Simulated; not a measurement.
# Cl4Tb2, PBE0: a self-consistent calculation at fixed positions

Program: an electronic-structure code (development build), plane waves with its own PAW datasets. The cell is a known structure type with other elements put in, at an estimated volume. It was generated, and needn't be a real material.

## Input

Lengths are in Å, energies in eV and positions fractional. Keys for the starting density, mixing and convergence are left out.

```yaml
crystal:
  lattice:
    - [0.0, 4.232898, 4.232898]
    - [4.232898, 0.0, 4.232898]
    - [4.232898, 4.232898, 0.0]
  atoms:
    - { symbol: Cl, position: [0.625, 0.625, 0.625] }
    - { symbol: Cl, position: [0.125, 0.625, 0.625] }
    - { symbol: Cl, position: [0.625, 0.625, 0.125] }
    - { symbol: Cl, position: [0.625, 0.125, 0.625] }
    - { symbol: Tb, position: [0.0, 0.0, 0.0] }
    - { symbol: Tb, position: [0.25, 0.25, 0.25] }
kpoints:
  mp_grid: { grid: [2, 2, 2], shift: [0, 0, 0] }
magnetization:
  spin_polarized: false
scf:
  occupations: { method: fermi_dirac, width: 0.0995 }
hamiltonian:
  pseudopotentials: { kind: paw }
  xc: pbe0
basis:
  ecutwfc: 420
```

## Result

The hybrid ran on the mesh above. Its free energy and density were then corrected to a 4×4×4 mesh, by adding the change that a PBE run showed between the two meshes.

- Free energy: -24198.5531 eV per cell, -4033.0922 eV per atom (its zero depends on the PAW datasets)
- Valence electrons: 66
- Spin: not polarised

Electrons near each atom are the smooth valence density's integral over a sphere (radii in Å: Cl 1.28, Tb 1.40). The spheres may overlap, only waves up to 11 Å⁻¹ are summed, and the values aren't ionic charges.

| Atom | Electrons |
|---|---|
| Cl 1 | 6.22 |
| Cl 2 | 6.22 |
| Cl 3 | 6.22 |
| Cl 4 | 6.22 |
| Tb 5 | 16.56 |
| Tb 6 | 16.56 |

Long-wave Fourier components of the smooth valence density, as its integral over the cell times exp(-iG·r), in electrons:

| h k l | d, Å | Re | Im |
|---|---|---|---|
| 0 0 1 | 4.888 | 7.07 | -7.07 |
| 0 1 0 | 4.888 | 7.06 | -7.09 |
| 1 0 0 | 4.888 | 7.07 | -7.07 |
| 1 1 1 | 4.888 | 6.97 | 6.96 |
| 0 1 1 | 4.233 | -0.01 | -0.07 |
| 1 0 1 | 4.233 | 0.02 | -0.07 |
| 1 1 0 | 4.233 | -0.02 | -0.07 |
| 0 1 -1 | 2.993 | 23.3 | -0.01 |
| 1 0 -1 | 2.993 | 23.3 | 0.00 |
| 1 1 2 | 2.993 | 23.1 | -0.01 |
| 1 2 1 | 2.993 | 23.1 | -0.01 |
| 1 -1 0 | 2.993 | 23.3 | 0.01 |
| 2 1 1 | 2.993 | 23.1 | -0.01 |
| 0 1 2 | 2.553 | 14.0 | 14.0 |

This state isn't known to be the ground state.
